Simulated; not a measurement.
# Mo8Si4, PBE: a self-consistent calculation at fixed positions

Program: an electronic-structure code (development build), plane waves with its own PAW datasets. The cell is a known structure type with other elements put in, then strained and with its atoms displaced. It was generated, and needn't be a real material.

## Input

Lengths are in Å, energies in eV and positions fractional. Keys for the starting density, mixing and convergence are left out.

```yaml
crystal:
  lattice:
    - [5.031911, -0.028116, -0.027322]
    - [-2.540305, 4.530678, 0.055822]
    - [-0.044535, 0.079356, 8.343898]
  atoms:
    - { symbol: Mo, position: [0.008004, 0.972139, 0.003909] }
    - { symbol: Mo, position: [0.003023, 0.992992, 0.508258] }
    - { symbol: Si, position: [0.317193, 0.665711, 0.050918] }
    - { symbol: Si, position: [0.661517, 0.3289, 0.567686] }
    - { symbol: Si, position: [0.327234, 0.666854, 0.443906] }
    - { symbol: Si, position: [0.656474, 0.309825, 0.941369] }
    - { symbol: Mo, position: [0.842938, 0.677555, 0.256962] }
    - { symbol: Mo, position: [0.168359, 0.835402, 0.747033] }
    - { symbol: Mo, position: [0.330988, 0.148718, 0.238829] }
    - { symbol: Mo, position: [0.171542, 0.322535, 0.748818] }
    - { symbol: Mo, position: [0.862951, 0.206451, 0.252643] }
    - { symbol: Mo, position: [0.678758, 0.850135, 0.740021] }
kpoints:
  mp_grid: { grid: [4, 4, 2], shift: [0.5, 0.0, 0.5] }
magnetization:
  spin_polarized: false
scf:
  occupations: { method: fermi_dirac }
  lower_state_search: "off"
hamiltonian:
  pseudopotentials: { kind: paw }
  xc: pbe
basis:
  ecutwfc: 420
```

## Result

- Free energy: -42183.9497 eV per cell, -3515.3291 eV per atom (its zero depends on the PAW datasets)
- Energy extrapolated to zero smearing: -42183.7738 eV per cell
- Valence electrons: 128
- k-points at the start of the run: 16
- Spin: not polarised

Electrons near each atom are the smooth valence density's integral over a sphere (radii in Å: Mo 1.40, Si 1.40). The spheres may overlap, only waves up to 11 Å⁻¹ are summed, and the values aren't ionic charges.

| Atom | Electrons |
|---|---|
| Mo 1 | 13.18 |
| Mo 2 | 13.26 |
| Si 3 | 3.16 |
| Si 4 | 3.17 |
| Si 5 | 3.16 |
| Si 6 | 3.15 |
| Mo 7 | 13.15 |
| Mo 8 | 13.26 |
| Mo 9 | 13.18 |
| Mo 10 | 13.10 |
| Mo 11 | 13.05 |
| Mo 12 | 13.24 |

Long-wave Fourier components of the smooth valence density, as its integral over the cell times exp(-iG·r), in electrons:

| h k l | d, Å | Re | Im |
|---|---|---|---|
| 0 0 1 | 8.342 | -0.89 | 0.75 |
| 0 1 0 | 4.516 | 28.4 | 1.09 |
| 1 -1 0 | 4.416 | 25.5 | -4.28 |
| 1 0 0 | 4.375 | 29.6 | -2.37 |
| 0 0 2 | 4.171 | -34.2 | -3.63 |
| 0 1 1 | 4.003 | -13.5 | 2.41 |
| 0 1 -1 | 3.941 | 13.7 | -2.83 |
| 1 -1 -1 | 3.933 | 14.4 | -4.51 |
| 1 0 -1 | 3.875 | -13.4 | 0.00 |
| 1 0 1 | 3.874 | 12.4 | -3.55 |
| 1 -1 1 | 3.873 | -15.4 | -0.29 |
| 0 1 2 | 3.093 | 5.23 | -0.11 |
| 1 -1 -2 | 3.061 | 6.70 | 0.64 |
| 0 1 -2 | 3.036 | 5.79 | 5.30 |

This state isn't known to be the ground state.
